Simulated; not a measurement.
# Cl12Mo4, PBE: a self-consistent calculation at fixed positions

Program: an electronic-structure code (development build), plane waves with its own PAW datasets. The cell is a slab in vacuum. It was generated, and needn't be a real material.

## Input

Lengths are in Å, energies in eV and positions fractional. Keys for the starting density, mixing and convergence are left out.

```yaml
crystal:
  lattice:
    - [5.863462, 0.0, 0.0]
    - [-2.579567, 5.264686, 0.0]
    - [0.0, 0.0, 22.252403]
  atoms:
    - { symbol: Cl, position: [0.983256, 0.624886, 0.061622] }
    - { symbol: Cl, position: [0.370249, 0.044185, 0.207513] }
    - { symbol: Cl, position: [0.045428, 0.399993, 0.477706] }
    - { symbol: Cl, position: [0.652868, 0.977719, 0.332264] }
    - { symbol: Mo, position: [0.025082, 0.984695, 0.139259] }
    - { symbol: Mo, position: [0.01239, 0.080574, 0.40706] }
    - { symbol: Cl, position: [0.707764, 0.036363, 0.071427] }
    - { symbol: Cl, position: [0.009367, 0.32139, 0.192387] }
    - { symbol: Cl, position: [0.338188, 0.016453, 0.473582] }
    - { symbol: Cl, position: [0.022689, 0.724407, 0.342838] }
    - { symbol: Mo, position: [0.293954, 0.693255, 0.137945] }
    - { symbol: Mo, position: [0.71424, 0.332628, 0.40582] }
    - { symbol: Cl, position: [0.357343, 0.351842, 0.077695] }
    - { symbol: Cl, position: [0.642415, 0.661998, 0.194975] }
    - { symbol: Cl, position: [0.681305, 0.679037, 0.471855] }
    - { symbol: Cl, position: [0.386243, 0.387045, 0.351314] }
kpoints:
  mp_grid: { grid: [4, 4, 1], shift: [0.0, 0.0, 0.0] }
magnetization:
  spin_polarized: false
scf:
  occupations: { method: fermi_dirac }
  lower_state_search: "off"
hamiltonian:
  pseudopotentials: { kind: paw }
  xc: pbe
basis:
  ecutwfc: 420
```

## Result

- Free energy: -32789.4218 eV per cell, -2049.3389 eV per atom (its zero depends on the PAW datasets)
- Energy extrapolated to zero smearing: -32789.2298 eV per cell
- Valence electrons: 140
- k-points at the start of the run: 10
- Spin: not polarised

Electrons near each atom are the smooth valence density's integral over a sphere (radii in Å: Cl 1.28, Mo 1.40). The spheres may overlap, only waves up to 11 Å⁻¹ are summed, and the values aren't ionic charges.

| Atom | Electrons |
|---|---|
| Cl 1 | 6.19 |
| Cl 2 | 6.23 |
| Cl 3 | 6.25 |
| Cl 4 | 6.17 |
| Mo 5 | 12.47 |
| Mo 6 | 12.40 |
| Cl 7 | 6.17 |
| Cl 8 | 6.31 |
| Cl 9 | 6.16 |
| Cl 10 | 6.19 |
| Mo 11 | 12.47 |
| Mo 12 | 12.41 |
| Cl 13 | 6.19 |
| Cl 14 | 6.23 |
| Cl 15 | 6.17 |
| Cl 16 | 6.26 |

Long-wave Fourier components of the smooth valence density, as the integral over the cell of the density times exp(-iG·r), in electrons:

| h k l | d, Å | Re | Im |
|---|---|---|---|
| 0 0 1 | 22.252 | -11.6 | -85.5 |
| 0 0 2 | 11.126 | 13.5 | -4.53 |
| 0 0 3 | 7.418 | -25.7 | -56.2 |
| 0 0 4 | 5.563 | -34.0 | 21.4 |
| 1 0 0 | 5.265 | 13.6 | -1.97 |
| 0 1 0 | 5.265 | 8.67 | -3.27 |
| 1 0 1 | 5.124 | -3.87 | -20.0 |
| 1 0 -1 | 5.124 | 2.59 | -5.63 |
| 0 1 1 | 5.123 | 0.81 | 7.61 |
| 0 1 -1 | 5.123 | 0.30 | 23.0 |
| 1 -1 0 | 4.975 | 4.97 | 1.08 |
| 1 -1 1 | 4.855 | 0.28 | 2.56 |
| 1 -1 -1 | 4.855 | -3.48 | 10.8 |
| 1 0 2 | 4.759 | -13.3 | 3.95 |

This state isn't known to be the ground state.
